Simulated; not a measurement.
# Tl4S4, a composed functional: a self-consistent calculation at fixed positions

Program: an electronic-structure code (development build), plane waves with its own PAW datasets. The cell is strained, with displaced atoms. It was generated, and needn't be a real material.

## Input

Lengths are in Å, energies in eV and positions fractional. Keys for the starting density, mixing and convergence are left out.

```yaml
crystal:
  lattice:
    - [-4.156039, 4.125789, 3.332486]
    - [4.094023, -4.086868, 3.216914]
    - [3.907662, 3.838491, -3.287922]
  atoms:
    - { symbol: Tl, position: [0.761723, 0.257491, 0.496744] }
    - { symbol: Tl, position: [0.249008, 0.752782, 0.501047] }
    - { symbol: Tl, position: [0.259358, 0.242769, 0.031106] }
    - { symbol: Tl, position: [0.7648, 0.768148, 0.012525] }
    - { symbol: S, position: [0.671612, 0.167933, 0.872459] }
    - { symbol: S, position: [0.162309, 0.287805, 0.500802] }
    - { symbol: S, position: [0.30738, 0.791448, 0.137342] }
    - { symbol: S, position: [0.811814, 0.662635, 0.506947] }
kpoints:
  mp_grid: { grid: [4, 4, 4], shift: [0.0, 0.0, 0.5] }
magnetization:
  spin_polarized: false
scf:
  occupations: { method: fermi_dirac }
  lower_state_search: "off"
hamiltonian:
  pseudopotentials: { kind: paw }
  xc: { exchange: b88, correlation: pbe }
basis:
  ecutwfc: 420
```

## Result

- Free energy: -49571.0017 eV per cell, -6196.3752 eV per atom (its zero depends on the PAW datasets)
- Energy extrapolated to zero smearing: -49570.9983 eV per cell
- Valence electrons: 76
- k-points at the start of the run: 32
- Spin: not polarised

Electrons near each atom are the smooth valence density's integral over a sphere (radii in Å: Tl 1.40, S 1.32). The spheres may overlap, only waves up to 11 Å⁻¹ are summed, and the values aren't ionic charges.

| Atom | Electrons |
|---|---|
| Tl 1 | 11.29 |
| Tl 2 | 11.29 |
| Tl 3 | 11.16 |
| Tl 4 | 11.17 |
| S 5 | 5.17 |
| S 6 | 5.16 |
| S 7 | 5.19 |
| S 8 | 5.20 |

Long-wave Fourier components of the smooth valence density, as its integral over the cell times exp(-iG·r), in electrons:

| h k l | d, Å | Re | Im |
|---|---|---|---|
| 1 -1 0 | 5.819 | -3.37 | -0.71 |
| 0 0 1 | 5.469 | -3.21 | -2.92 |
| 1 0 -1 | 5.109 | 0.08 | 0.09 |
| 1 0 0 | 5.082 | 1.50 | 0.04 |
| 0 1 -1 | 5.029 | 3.04 | 0.30 |
| 0 1 0 | 5.021 | 1.28 | -0.17 |
| 1 -1 -1 | 3.994 | 24.8 | 1.92 |
| 1 -1 1 | 3.976 | 25.1 | -2.11 |
| 1 1 -1 | 3.274 | -18.0 | 3.61 |
| 2 -1 -1 | 3.225 | -6.54 | -0.28 |
| 2 -1 0 | 3.214 | 6.80 | 0.16 |
| 1 -2 0 | 3.167 | -5.41 | 1.63 |
| 1 -2 1 | 3.165 | 10.8 | -2.40 |
| 1 0 -2 | 3.090 | 10.3 | 1.30 |

This state isn't known to be the ground state.
